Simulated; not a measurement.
# Li4Mn4O8, a composed functional: a self-consistent calculation at fixed positions

Program: an electronic-structure code (development build), plane waves with its own PAW datasets. The cell matches entry 1513963 of the Crystallography Open Database, at 1.019 times its volume per atom.

## Input

Lengths are in Å, energies in eV and positions fractional. Keys for the starting density, mixing and convergence are left out.

```yaml
crystal:
  lattice:
    - [-2.84271052, 2.84271052, 4.64964084]
    - [2.84271052, -2.84271052, 4.64964084]
    - [2.84271052, 2.84271052, -4.64964084]
  atoms:
    - { symbol: Li, position: [0.5, 0.5, 0.0] }
    - { symbol: Li, position: [0.5, 0.0, 0.0] }
    - { symbol: Li, position: [0.0, 0.5, 0.5] }
    - { symbol: Li, position: [0.5, 0.5, 0.5] }
    - { symbol: Mn, position: [0.0, 0.0, 0.0] }
    - { symbol: Mn, position: [0.0, 0.5, 0.0] }
    - { symbol: Mn, position: [0.5, 0.0, 0.5] }
    - { symbol: Mn, position: [0.0, 0.0, 0.5] }
    - { symbol: O, position: [0.769, 0.252, 0.517] }
    - { symbol: O, position: [0.252, 0.235, 0.483] }
    - { symbol: O, position: [0.235, 0.252, 0.983] }
    - { symbol: O, position: [0.252, 0.769, 0.017] }
    - { symbol: O, position: [0.231, 0.748, 0.483] }
    - { symbol: O, position: [0.748, 0.231, 0.983] }
    - { symbol: O, position: [0.765, 0.748, 0.017] }
    - { symbol: O, position: [0.748, 0.765, 0.517] }
kpoints:
  mp_grid: { grid: [4, 4, 5], shift: [0.0, 0.0, 0.5] }
magnetization:
  spin_polarized: false
scf:
  occupations: { method: fermi_dirac }
  lower_state_search: "off"
hamiltonian:
  pseudopotentials: { kind: paw }
  xc: { exchange: rpw86, correlation: lyp }
basis:
  ecutwfc: 420
```

## Result

- Free energy: -21117.6007 eV per cell, -1319.8500 eV per atom (its zero depends on the PAW datasets)
- Energy extrapolated to zero smearing: -21117.2134 eV per cell
- Valence electrons: 120
- k-points at the start of the run: 27
- Spin: not polarised

Electrons near each atom are the smooth valence density's integral over a sphere (radii in Å: Li 1.40, Mn 1.40, O 0.95). The spheres may overlap, only waves up to 11 Å⁻¹ are summed, and the values aren't ionic charges.

| Atom | Electrons |
|---|---|
| Li 1 | 3.24 |
| Li 2 | 3.24 |
| Li 3 | 3.24 |
| Li 4 | 3.24 |
| Mn 5 | 15.09 |
| Mn 6 | 15.09 |
| Mn 7 | 15.09 |
| Mn 8 | 15.09 |
| O 9 | 5.69 |
| O 10 | 5.69 |
| O 11 | 5.69 |
| O 12 | 5.69 |
| O 13 | 5.69 |
| O 14 | 5.69 |
| O 15 | 5.69 |
| O 16 | 5.69 |

Long-wave Fourier components of the smooth valence density, as its integral over the cell times exp(-iG·r), in electrons:

| h k l | d, Å | Re | Im |
|---|---|---|---|
| 0 1 0 | 4.851 | 22.6 | 0.00 |
| 0 1 -1 | 4.851 | -22.6 | 0.00 |
| 1 0 0 | 4.851 | 22.6 | 0.00 |
| 1 0 -1 | 4.851 | 22.6 | 0.00 |
| 0 2 -1 | 3.041 | 0.10 | 0.00 |
| 1 1 0 | 3.041 | -0.10 | 0.00 |
| 1 1 -2 | 3.041 | 0.10 | 0.00 |
| 2 0 -1 | 3.041 | -0.10 | 0.00 |
| 1 -1 1 | 2.843 | -0.39 | 0.00 |
| 1 -1 -1 | 2.843 | 0.39 | 0.00 |
| 1 2 -2 | 2.721 | 18.3 | 0.00 |
| 1 2 -1 | 2.721 | 18.3 | 0.00 |
| 2 1 -2 | 2.721 | 18.3 | 0.00 |
| 2 1 -1 | 2.721 | -18.3 | 0.00 |

This state isn't known to be the ground state.
